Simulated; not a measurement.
# Cu2F8Na4, PBE: a self-consistent calculation at fixed positions

Program: an electronic-structure code (development build), plane waves with its own PAW datasets. The cell is disordered. It was generated, and needn't be a real material.

## Input

Lengths are in Å, energies in eV and positions fractional. Keys for the starting density, mixing and convergence are left out.

```yaml
crystal:
  lattice:
    - [5.62366, 0.42861, 0.304136]
    - [-0.217238, 5.433417, -0.010879]
    - [0.366503, -0.229131, 6.090886]
  atoms:
    - { symbol: Cu, position: [0.927878, 0.004931, 0.833568] }
    - { symbol: Cu, position: [0.44024, 0.173224, 0.719555] }
    - { symbol: F, position: [0.279437, 0.842127, 0.118516] }
    - { symbol: F, position: [0.560012, 0.609507, 0.48793] }
    - { symbol: F, position: [0.35686, 0.735686, 0.76983] }
    - { symbol: F, position: [0.529886, 0.625346, 0.125449] }
    - { symbol: Na, position: [0.618186, 0.149756, 0.218571] }
    - { symbol: Na, position: [0.816644, 0.507549, 0.757687] }
    - { symbol: Na, position: [0.098039, 0.152208, 0.404575] }
    - { symbol: Na, position: [0.917205, 0.651358, 0.243859] }
    - { symbol: F, position: [0.115526, 0.76534, 0.575658] }
    - { symbol: F, position: [0.338763, 0.729369, 0.362159] }
    - { symbol: F, position: [0.32106, 0.373601, 0.028205] }
    - { symbol: F, position: [0.289876, 0.510858, 0.571061] }
kpoints:
  mp_grid: { grid: [3, 4, 3], shift: [0.5, 0.0, 0.5] }
magnetization:
  spin_polarized: false
scf:
  occupations: { method: fermi_dirac }
  lower_state_search: "off"
hamiltonian:
  pseudopotentials: { kind: paw }
  xc: pbe
basis:
  ecutwfc: 420
```

## Result

- Free energy: -25640.5529 eV per cell, -1831.4681 eV per atom (its zero depends on the PAW datasets)
- Energy extrapolated to zero smearing: -25640.4098 eV per cell
- Valence electrons: 130
- k-points at the start of the run: 19
- Spin: not polarised

Electrons near each atom are the smooth valence density's integral over a sphere (radii in Å: Cu 1.40, F 0.96, Na 1.40). The spheres may overlap, only waves up to 11 Å⁻¹ are summed, and the values aren't ionic charges.

| Atom | Electrons |
|---|---|
| Cu 1 | 18.15 |
| Cu 2 | 18.04 |
| F 3 | 6.60 |
| F 4 | 6.70 |
| F 5 | 6.58 |
| F 6 | 6.63 |
| Na 7 | 8.22 |
| Na 8 | 8.26 |
| Na 9 | 8.27 |
| Na 10 | 8.28 |
| F 11 | 6.74 |
| F 12 | 6.66 |
| F 13 | 6.63 |
| F 14 | 6.74 |

Long-wave Fourier components of the smooth valence density, as the integral over the cell of the density times exp(-iG·r), in electrons:

| h k l | d, Å | Re | Im |
|---|---|---|---|
| 0 0 1 | 6.062 | -4.46 | 16.8 |
| 1 0 0 | 5.609 | -10.7 | -16.8 |
| 0 1 0 | 5.428 | 4.05 | 7.49 |
| 1 0 1 | 4.369 | 1.51 | 12.5 |
| 0 1 -1 | 4.140 | -3.86 | -15.2 |
| 1 1 0 | 3.983 | 18.8 | 8.85 |
| 0 1 1 | 3.954 | 21.2 | 7.56 |
| 1 0 -1 | 3.904 | 1.09 | 7.25 |
| 1 -1 0 | 3.823 | 8.60 | -7.60 |
| 1 -1 1 | 3.406 | 11.7 | 9.94 |
| 1 1 1 | 3.401 | -9.94 | 6.81 |
| 1 1 -1 | 3.261 | 13.0 | 3.08 |
| 1 -1 -1 | 3.086 | -3.73 | -5.84 |
| 0 0 2 | 3.031 | -26.3 | -3.19 |

This state isn't known to be the ground state.
